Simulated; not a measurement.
# Se4In2Tl2Sb, a composed functional: a self-consistent calculation at fixed positions

Program: an electronic-structure code (development build), plane waves with its own PAW datasets. The cell is a crystal's, with a point defect. It was generated, and needn't be a real material.

## Input

Lengths are in Å, energies in eV and positions fractional. Keys for the starting density, mixing and convergence are left out.

```yaml
crystal:
  lattice:
    - [-4.028511, 3.993746, 3.401586]
    - [4.088656, -3.989752, 3.467558]
    - [4.203963, 4.165204, -3.396892]
  atoms:
    - { symbol: Se, position: [0.678519, 0.175213, 0.843439] }
    - { symbol: Se, position: [0.171724, 0.325092, 0.502878] }
    - { symbol: Se, position: [0.32671, 0.825651, 0.155002] }
    - { symbol: Se, position: [0.825999, 0.674809, 0.502214] }
    - { symbol: In, position: [0.244781, 0.252561, 0.000768] }
    - { symbol: In, position: [0.750748, 0.753521, 0.007752] }
    - { symbol: Tl, position: [0.753422, 0.253196, 0.503412] }
    - { symbol: Tl, position: [0.248629, 0.749346, 0.491475] }
    - { symbol: Sb, position: [0.163545, 0.527183, 0.794541] }
kpoints:
  mp_grid: { grid: [4, 4, 3], shift: [0.5, 0.5, 0.5] }
magnetization:
  spin_polarized: false
scf:
  occupations: { method: cold, width: 0.0231 }
  lower_state_search: "off"
hamiltonian:
  pseudopotentials: { kind: paw }
  xc: { exchange: rpbe, correlation: pbe }
basis:
  ecutwfc: 420
```

## Result

- Free energy: -62516.1604 eV per cell, -6946.2400 eV per atom (its zero depends on the PAW datasets)
- Energy extrapolated to zero smearing: -62516.1604 eV per cell
- Valence electrons: 131
- k-points at the start of the run: 24
- Spin: not polarised

Electrons near each atom are the smooth valence density's integral over a sphere (radii in Å: Se 1.40, In 1.40, Tl 1.40, Sb 1.40). The spheres may overlap, only waves up to 11 Å⁻¹ are summed, and the values aren't ionic charges.

| Atom | Electrons |
|---|---|
| Se 1 | 14.98 |
| Se 2 | 15.48 |
| Se 3 | 15.24 |
| Se 4 | 14.98 |
| In 5 | 11.35 |
| In 6 | 11.27 |
| Tl 7 | 11.74 |
| Tl 8 | 11.50 |
| Sb 9 | 14.00 |

Long-wave Fourier components of the smooth valence density, as its integral over the cell times exp(-iG·r), in electrons:

| h k l | d, Å | Re | Im |
|---|---|---|---|
| 0 0 1 | 5.940 | -8.66 | 11.9 |
| 1 -1 0 | 5.692 | -19.8 | 10.6 |
| 0 1 0 | 5.333 | -12.3 | 2.06 |
| 1 0 0 | 5.255 | 7.48 | -10.1 |
| 0 1 -1 | 5.251 | -3.13 | 12.3 |
| 1 0 -1 | 5.244 | -7.26 | -9.58 |
| 1 -1 -1 | 4.143 | 13.9 | 10.1 |
| 1 -1 1 | 4.077 | -2.53 | -3.92 |
| 1 1 -1 | 3.434 | 22.7 | 6.06 |
| 0 1 1 | 3.320 | 30.6 | -8.81 |
| 1 0 1 | 3.283 | -24.5 | 2.82 |
| 1 0 -2 | 3.275 | 24.0 | 4.05 |
| 0 1 -2 | 3.261 | -24.2 | 3.51 |
| 1 -2 0 | 3.230 | -25.9 | -6.02 |

This state isn't known to be the ground state.
